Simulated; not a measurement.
# Ni4CrFe, a composed functional: a self-consistent calculation at fixed positions

Program: an electronic-structure code (development build), plane waves with its own PAW datasets. The cell is a known structure type with other elements put in, at an estimated volume. It was generated, and needn't be a real material.

## Input

Lengths are in Å, energies in eV and positions fractional. Keys for the starting density, mixing and convergence are left out.

```yaml
crystal:
  lattice:
    - [0.0, 3.23406713, 3.23406713]
    - [3.23406713, 0.0, 3.23406713]
    - [3.23406713, 3.23406713, 0.0]
  atoms:
    - { symbol: Ni, position: [0.625, 0.625, 0.625], spin: 2.0 }
    - { symbol: Ni, position: [0.125, 0.625, 0.625], spin: -2.0 }
    - { symbol: Ni, position: [0.625, 0.625, 0.125], spin: 2.0 }
    - { symbol: Ni, position: [0.625, 0.125, 0.625], spin: -2.0 }
    - { symbol: Cr, position: [0.0, 0.0, 0.0], spin: 3.0 }
    - { symbol: Fe, position: [0.25, 0.25, 0.25], spin: -4.0 }
kpoints:
  mp_grid: { grid: [3, 3, 3], shift: [0, 0, 0] }
magnetization:
  spin_polarized: true
scf:
  occupations: { method: fermi_dirac }
hamiltonian:
  pseudopotentials: { kind: paw }
  xc:
    exchange: pbe
    correlation: pbe
    exx: [{ coeff: 0.338, omega: 0.799 }, { coeff: 0.049 }]
basis:
  ecutwfc: 420
```

## Result

The hybrid ran on the mesh above. Its free energy and density were then corrected to a 5×5×5 mesh, by adding the change that a PBE run showed between the two meshes.

- Free energy: -31204.7379 eV per cell, -5200.7897 eV per atom (its zero depends on the PAW datasets)
- Valence electrons: 102
- Spin: collinear
- Total spin moment of the cell: about -2.0 μB

Electrons near each atom are the smooth valence density's integral over a sphere (radii in Å: Ni 1.38, Cr 1.40, Fe 1.40). The spheres may overlap, only waves up to 11 Å⁻¹ are summed, and the values aren't ionic charges. The spin moments are the program's own, from other spheres that don't overlap.

| Atom | Electrons | Spin moment, μB |
|---|---|---|
| Ni 1 | 18.25 | -0.58 |
| Ni 2 | 18.25 | -0.58 |
| Ni 3 | 18.25 | -0.58 |
| Ni 4 | 18.25 | -0.58 |
| Cr 5 | 13.45 | 3.65 |
| Fe 6 | 15.49 | -3.52 |

Long-wave Fourier components of the smooth valence density, as its integral over the cell times exp(-iG·r), in electrons:

| h k l | d, Å | Re | Im |
|---|---|---|---|
| 0 0 1 | 3.734 | -10.5 | 8.52 |
| 0 1 0 | 3.734 | -10.5 | 8.52 |
| 1 0 0 | 3.734 | -10.5 | 8.52 |
| 1 1 1 | 3.734 | -10.5 | -8.52 |
| 0 1 1 | 3.234 | -1.93 | 0.00 |
| 1 0 1 | 3.234 | -1.96 | 0.00 |
| 1 1 0 | 3.234 | -1.96 | 0.00 |
| 0 1 -1 | 2.287 | 16.9 | 0.00 |
| 1 0 -1 | 2.287 | 16.9 | 0.00 |
| 1 1 2 | 2.287 | 16.9 | 0.00 |
| 1 -1 0 | 2.287 | 16.9 | 0.00 |
| 1 2 1 | 2.287 | 16.9 | 0.00 |
| 2 1 1 | 2.287 | 16.9 | 0.00 |
| 0 1 2 | 1.950 | 21.0 | 22.7 |

This state isn't known to be the ground state.
